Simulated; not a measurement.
# V4O6, PBE: a self-consistent calculation at fixed positions

Program: an electronic-structure code (development build), plane waves with its own PAW datasets. The cell is strained, with displaced atoms. It was generated, and needn't be a real material.

## Input

Lengths are in Å, energies in eV and positions fractional. Keys for the starting density, mixing and convergence are left out.

```yaml
crystal:
  lattice:
    - [5.53432935, 0.19421863, 0.15454256]
    - [3.42381522, 4.51450498, 0.00974433]
    - [3.44106902, 1.6721967, 3.88666336]
  atoms:
    - { symbol: V, position: [0.09549124, 0.09381055, 0.10861123] }
    - { symbol: V, position: [0.40819418, 0.39317328, 0.39996422] }
    - { symbol: V, position: [0.9158236, 0.87963503, 0.90079134] }
    - { symbol: V, position: [0.58298388, 0.61162195, 0.60639287] }
    - { symbol: O, position: [0.6910988, 0.79226652, 0.26321122] }
    - { symbol: O, position: [0.2490039, 0.69980978, 0.80273558] }
    - { symbol: O, position: [0.78552319, 0.23983821, 0.72431279] }
    - { symbol: O, position: [0.29429495, 0.19548532, 0.75120499] }
    - { symbol: O, position: [0.74881644, 0.31053007, 0.19432476] }
    - { symbol: O, position: [0.20005598, 0.74771109, 0.30257953] }
kpoints:
  mp_grid: { grid: [5, 5, 5], shift: [0.0, 0.0, 0.0] }
magnetization:
  spin_polarized: false
scf:
  occupations: { method: fermi_dirac }
  lower_state_search: "off"
hamiltonian:
  pseudopotentials: { kind: paw }
  xc: pbe
basis:
  ecutwfc: 420
```

## Result

- Free energy: -15005.4564 eV per cell, -1500.5456 eV per atom (its zero depends on the PAW datasets)
- Energy extrapolated to zero smearing: -15005.3676 eV per cell
- Valence electrons: 88
- k-points at the start of the run: 63
- Spin: not polarised

Electrons near each atom are the smooth valence density's integral over a sphere (radii in Å: V 1.40, O 0.95). The spheres may overlap, only waves up to 11 Å⁻¹ are summed, and the values aren't ionic charges.

| Atom | Electrons |
|---|---|
| V 1 | 18.89 |
| V 2 | 19.02 |
| V 3 | 18.95 |
| V 4 | 19.18 |
| O 5 | 7.12 |
| O 6 | 7.64 |
| O 7 | 6.39 |
| O 8 | 7.06 |
| O 9 | 7.18 |
| O 10 | 6.62 |

Long-wave Fourier components of the smooth valence density, as its integral over the cell times exp(-iG·r), in electrons:

| h k l | d, Å | Re | Im |
|---|---|---|---|
| 1 1 1 | 4.838 | -0.03 | -0.14 |
| 0 1 0 | 4.098 | -0.05 | 1.73 |
| 1 0 0 | 3.859 | -0.71 | -1.04 |
| 0 0 1 | 3.819 | 0.48 | 0.11 |
| 1 0 1 | 3.623 | 22.3 | 0.17 |
| 1 1 0 | 3.543 | 21.3 | 0.12 |
| 0 1 1 | 3.489 | 17.8 | -0.17 |
| 1 2 1 | 2.791 | -34.2 | -0.94 |
| 2 1 1 | 2.696 | -31.5 | -1.17 |
| 1 1 2 | 2.645 | -32.7 | 1.15 |
| 2 2 2 | 2.419 | -45.8 | -0.59 |
| 1 -1 0 | 2.400 | 20.0 | -1.34 |
| 0 1 -1 | 2.397 | 19.7 | -0.09 |
| 2 2 1 | 2.382 | -0.74 | -0.60 |

This state isn't known to be the ground state.
